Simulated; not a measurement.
# GdPd3B, PBE +U: a self-consistent calculation at fixed positions

Program: an electronic-structure code (development build), plane waves with its own PAW datasets. The cell matches entry 1511166 of the Crystallography Open Database, at 1.016 times its volume per atom.

## Input

Lengths are in Å, energies in eV and positions fractional. Keys for the starting density, mixing and convergence are left out.

```yaml
crystal:
  lattice:
    - [4.16823364, 0.0, 0.0]
    - [0.0, 4.16823364, 0.0]
    - [0.0, 0.0, 4.16823364]
  atoms:
    - { symbol: Gd, position: [0.0, 0.0, 0.0] }
    - { symbol: Pd, position: [0.0, 0.5, 0.5] }
    - { symbol: Pd, position: [0.5, 0.0, 0.5] }
    - { symbol: Pd, position: [0.5, 0.5, 0.0] }
    - { symbol: B, position: [0.5, 0.5, 0.5] }
kpoints:
  mp_grid: { grid: [4, 4, 4], shift: [0.0, 0.0, 0.0] }
magnetization:
  spin_polarized: true
scf:
  occupations: { method: fermi_dirac }
hamiltonian:
  pseudopotentials: { kind: paw }
  xc: pbe
  hubbard:
    projectors: atomic
    sites:
      - { species: Gd, l: f, u_eff: 2.19 }
      - { species: Pd, l: d, u_eff: 3.13 }
basis:
  ecutwfc: 420
```

## Result

- Free energy: -30407.5271 eV per cell, -6081.5054 eV per atom (its zero depends on the PAW datasets)
- Energy extrapolated to zero smearing: -30407.4726 eV per cell
- Valence electrons: 75
- k-points at the start of the run: 10
- Spin: collinear
- Total spin moment of the cell: about 7.2 μB

Electrons near each atom are the smooth valence density's integral over a sphere (radii in Å: Gd 1.40, Pd 1.40, B 1.15). The spheres may overlap, only waves up to 11 Å⁻¹ are summed, and the values aren't ionic charges. The spin moments are the program's own, from other spheres that don't overlap.

| Atom | Electrons | Spin moment, μB |
|---|---|---|
| Gd 1 | 15.77 | 6.99 |
| Pd 2 | 17.71 | 0.01 |
| Pd 3 | 17.71 | 0.01 |
| Pd 4 | 17.71 | 0.01 |
| B 5 | 3.35 | 0.01 |

Long-wave Fourier components of the smooth valence density, as its integral over the cell times exp(-iG·r), in electrons:

| h k l | d, Å | Re | Im |
|---|---|---|---|
| 0 0 1 | 4.168 | -3.16 | 0.00 |
| 0 1 0 | 4.168 | -3.16 | 0.00 |
| 1 0 0 | 4.168 | -3.16 | 0.00 |
| 0 1 1 | 2.947 | -0.04 | 0.00 |
| 0 1 -1 | 2.947 | -0.04 | 0.00 |
| 1 0 1 | 2.947 | -0.04 | 0.00 |
| 1 0 -1 | 2.947 | -0.04 | 0.00 |
| 1 1 0 | 2.947 | -0.04 | 0.00 |
| 1 -1 0 | 2.947 | -0.04 | 0.00 |
| 1 1 1 | 2.406 | 35.7 | 0.00 |
| 1 1 -1 | 2.406 | 35.7 | 0.00 |
| 1 -1 1 | 2.406 | 35.7 | 0.00 |
| 1 -1 -1 | 2.406 | 35.7 | 0.00 |
| 0 0 2 | 2.084 | 31.0 | 0.00 |

This state isn't known to be the ground state.
